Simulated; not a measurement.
# CdPr2, PBE: a self-consistent calculation at fixed positions

Program: an electronic-structure code (development build), plane waves with its own PAW datasets. The cell is a crystal's, with a point defect. It was generated, and needn't be a real material.

## Input

Lengths are in Å, energies in eV and positions fractional. Keys for the starting density, mixing and convergence are left out.

```yaml
crystal:
  lattice:
    - [7.556013, -0.029617, -0.009682]
    - [-0.014809, 3.806828, 0.038502]
    - [-0.005008, 0.039829, 3.74713]
  atoms:
    - { symbol: Cd, position: [0.487865, 0.00335, 0.002972] }
    - { symbol: Pr, position: [0.235728, 0.519532, 0.517868] }
    - { symbol: Pr, position: [0.754288, 0.505815, 0.535504] }
kpoints:
  mp_grid: { grid: [3, 5, 5], shift: [0.0, 0.0, 0.5] }
magnetization:
  spin_polarized: false
scf:
  occupations: { method: fermi_dirac }
  lower_state_search: "off"
hamiltonian:
  pseudopotentials: { kind: paw }
  xc: pbe
basis:
  ecutwfc: 420
```

## Result

- Free energy: -22121.8708 eV per cell, -7373.9569 eV per atom (its zero depends on the PAW datasets)
- Energy extrapolated to zero smearing: -22121.3329 eV per cell
- Valence electrons: 46
- k-points at the start of the run: 38
- Spin: not polarised

Electrons near each atom are the smooth valence density's integral over a sphere (radii in Å: Cd 1.40, Pr 1.40). The spheres may overlap, only waves up to 11 Å⁻¹ are summed, and the values aren't ionic charges.

| Atom | Electrons |
|---|---|
| Cd 1 | 18.84 |
| Pr 2 | 10.40 |
| Pr 3 | 10.39 |

Long-wave Fourier components of the smooth valence density, as its integral over the cell times exp(-iG·r), in electrons:

| h k l | d, Å | Re | Im |
|---|---|---|---|
| 1 0 0 | 7.556 | -17.3 | -1.38 |
| 0 1 0 | 3.806 | 0.86 | 0.84 |
| 2 0 0 | 3.778 | 0.73 | 1.43 |
| 0 0 1 | 3.747 | 1.17 | 2.12 |
| 1 -1 0 | 3.410 | -15.7 | -1.55 |
| 1 1 0 | 3.389 | -14.6 | -0.80 |
| 1 0 -1 | 3.360 | -14.3 | -1.35 |
| 1 0 1 | 3.353 | -15.8 | -0.66 |
| 0 1 1 | 2.698 | 21.8 | -2.85 |
| 2 -1 0 | 2.692 | 21.5 | 3.48 |
| 2 1 0 | 2.671 | 21.6 | 1.45 |
| 2 0 -1 | 2.663 | 21.2 | 4.23 |
| 2 0 1 | 2.657 | 21.3 | 0.67 |
| 0 1 -1 | 2.643 | 21.5 | 0.79 |

This state isn't known to be the ground state.
